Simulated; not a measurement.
# Ti2Cl2O2, r2SCAN with spin-orbit coupling: a self-consistent calculation at fixed positions

Program: an electronic-structure code (development build), plane waves with its own PAW datasets. The cell is strained, with displaced atoms. It was generated, and needn't be a real material.

## Input

Lengths are in Å, energies in eV and positions fractional. Keys for the starting density, mixing and convergence are left out.

```yaml
crystal:
  lattice:
    - [3.860152, -0.024424, 0.012445]
    - [-0.021782, 3.408864, -0.029071]
    - [0.026367, -0.069064, 8.125129]
  atoms:
    - { symbol: Ti, position: [0.010342, 0.51687, 0.128371], spin: 1, spin_axis: [0.00324, -0.0085, 0.99996] }
    - { symbol: Ti, position: [0.497278, 0.020815, 0.859967], spin: 1, spin_axis: [0.00324, -0.0085, 0.99996] }
    - { symbol: Cl, position: [0.999968, 0.979124, 0.330984] }
    - { symbol: Cl, position: [0.496349, 0.50559, 0.681209] }
    - { symbol: O, position: [0.013737, 0.038477, 0.92748] }
    - { symbol: O, position: [0.50404, 0.505828, 0.066771] }
kpoints:
  mp_grid: { grid: [5, 5, 3], shift: [0.5, 0.5, 0.0] }
magnetization:
  noncollinear: true
  spin_orbit: true
scf:
  occupations: { method: fermi_dirac, width: 0.0901 }
hamiltonian:
  pseudopotentials: { kind: paw_fr }
  xc: r2scan
basis:
  ecutwfc: 500
```

## Result

- Free energy: -8320.3472 eV per cell, -1386.7245 eV per atom (its zero depends on the PAW datasets)
- Energy extrapolated to zero smearing: -8320.3345 eV per cell
- Valence electrons: 50
- k-points at the start of the run: 75
- Spin: spinor wavefunctions
- Total spin moment of the cell: about (0.0, 0.0, 2.0) μB

Electrons near each atom are the smooth valence density's integral over a sphere (radii in Å: Ti 1.40, Cl 1.28, O 0.95). The spheres may overlap, only waves up to 11 Å⁻¹ are summed, and the values aren't ionic charges. The spin moments are the program's own, under a smooth weight round each atom that overlaps its neighbours', so an atom can show some of a neighbour's spin and they needn't add up to the total.

| Atom | Electrons | Spin moment (x, y, z), μB |
|---|---|---|
| Ti 1 | 11.12 | 0.00, -0.01, 0.80 |
| Ti 2 | 11.29 | 0.00, -0.01, 0.81 |
| Cl 3 | 6.32 | 0.00, 0.00, 0.04 |
| Cl 4 | 6.40 | 0.00, 0.00, 0.07 |
| O 5 | 5.73 | 0.00, 0.00, 0.06 |
| O 6 | 5.73 | 0.00, 0.00, 0.05 |

Long-wave Fourier components of the smooth valence density, as its integral over the cell times exp(-iG·r), in electrons:

| h k l | d, Å | Re | Im |
|---|---|---|---|
| 0 0 1 | 8.124 | 19.3 | 0.92 |
| 0 0 2 | 4.062 | -1.04 | 0.58 |
| 1 0 0 | 3.860 | -0.07 | -1.14 |
| 1 0 1 | 3.495 | 0.10 | -16.0 |
| 1 0 -1 | 3.478 | -0.03 | 14.6 |
| 0 1 0 | 3.408 | -0.18 | -0.49 |
| 0 1 -1 | 3.162 | -3.08 | -9.45 |
| 0 1 1 | 3.124 | 1.37 | 6.97 |
| 1 0 2 | 2.807 | 1.16 | -1.99 |
| 1 0 -2 | 2.789 | 1.15 | 1.89 |
| 0 0 3 | 2.708 | -2.86 | -1.77 |
| 0 1 -2 | 2.633 | -3.04 | -24.1 |
| 0 1 2 | 2.589 | 1.26 | 22.3 |
| 1 -1 0 | 2.571 | 0.74 | -0.76 |

This state isn't known to be the ground state.
